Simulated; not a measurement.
# TiCs2Cl6F, PBE +U: a self-consistent calculation at fixed positions

Program: an electronic-structure code (development build), plane waves with its own PAW datasets. The cell is a crystal's, with a point defect. It was generated, and needn't be a real material.

## Input

Lengths are in Å, energies in eV and positions fractional. Keys for the starting density, mixing and convergence are left out.

```yaml
crystal:
  lattice:
    - [0.224493, 5.285174, 5.367125]
    - [5.53749, 0.123103, 5.468516]
    - [5.551107, 5.400182, 0.109485]
  atoms:
    - { symbol: Ti, position: [0.029071, 0.993372, 0.98142] }
    - { symbol: Cs, position: [0.248746, 0.260148, 0.226381] }
    - { symbol: Cs, position: [0.764153, 0.717654, 0.781052] }
    - { symbol: Cl, position: [0.776097, 0.203799, 0.244194] }
    - { symbol: Cl, position: [0.248463, 0.740721, 0.244254] }
    - { symbol: Cl, position: [0.207076, 0.779891, 0.754626] }
    - { symbol: Cl, position: [0.766782, 0.235177, 0.772811] }
    - { symbol: Cl, position: [0.262582, 0.235263, 0.748778] }
    - { symbol: Cl, position: [0.760803, 0.801413, 0.20044] }
    - { symbol: F, position: [0.538339, 0.513098, 0.533446] }
kpoints:
  mp_grid: { grid: [3, 3, 3], shift: [0.5, 0.0, 0.0] }
magnetization:
  spin_polarized: true
scf:
  occupations: { method: gaussian, width: 0.0164 }
hamiltonian:
  pseudopotentials: { kind: paw }
  xc: pbe
  hubbard: { projectors: atomic, sites: [{ species: Ti, l: d, u_eff: 2.31 }] }
basis:
  ecutwfc: 420
```

## Result

- Free energy: -21136.6059 eV per cell, -2113.6606 eV per atom (its zero depends on the PAW datasets)
- Energy extrapolated to zero smearing: -21136.6059 eV per cell
- Valence electrons: 79
- k-points at the start of the run: 14
- Spin: collinear
- Total spin moment of the cell: about 1.0 μB

Electrons near each atom are the smooth valence density's integral over a sphere (radii in Å: Ti 1.40, Cs 1.40, Cl 1.28, F 0.96). The spheres may overlap, only waves up to 11 Å⁻¹ are summed, and the values aren't ionic charges. The spin moments are the program's own, from other spheres that don't overlap.

| Atom | Electrons | Spin moment, μB |
|---|---|---|
| Ti 1 | 10.51 | 0.01 |
| Cs 2 | 6.68 | 0.00 |
| Cs 3 | 6.68 | 0.00 |
| Cl 4 | 6.15 | 0.02 |
| Cl 5 | 6.13 | 0.05 |
| Cl 6 | 6.16 | 0.02 |
| Cl 7 | 6.11 | 0.16 |
| Cl 8 | 6.14 | 0.01 |
| Cl 9 | 6.15 | 0.07 |
| F 10 | 6.44 | 0.56 |

Eigenvalues of the Hubbard occupation matrices (spin up; spin down):

- Ti 1 3d: 0.20 0.21 0.22 0.51 0.51; 0.21 0.21 0.22 0.48 0.52

Long-wave Fourier components of the smooth valence density, as its integral over the cell times exp(-iG·r), in electrons:

| h k l | d, Å | Re | Im |
|---|---|---|---|
| 1 1 1 | 6.360 | 6.13 | 3.07 |
| 0 0 1 | 6.193 | 9.08 | 2.67 |
| 0 1 0 | 6.168 | 7.23 | 0.69 |
| 1 0 0 | 6.018 | 7.23 | -0.12 |
| 0 1 1 | 5.425 | 15.4 | -0.76 |
| 1 1 0 | 5.360 | 15.4 | -0.17 |
| 1 0 1 | 5.277 | 15.0 | -0.01 |
| 1 2 1 | 3.889 | 13.7 | -2.29 |
| 1 1 2 | 3.869 | 12.3 | -2.58 |
| 2 1 1 | 3.761 | 11.8 | -3.16 |
| 0 1 -1 | 3.760 | 14.1 | 2.48 |
| 1 0 -1 | 3.741 | 13.8 | -1.06 |
| 1 -1 0 | 3.701 | 14.0 | -2.22 |
| 1 2 2 | 3.337 | 4.43 | 4.75 |

This state isn't known to be the ground state.
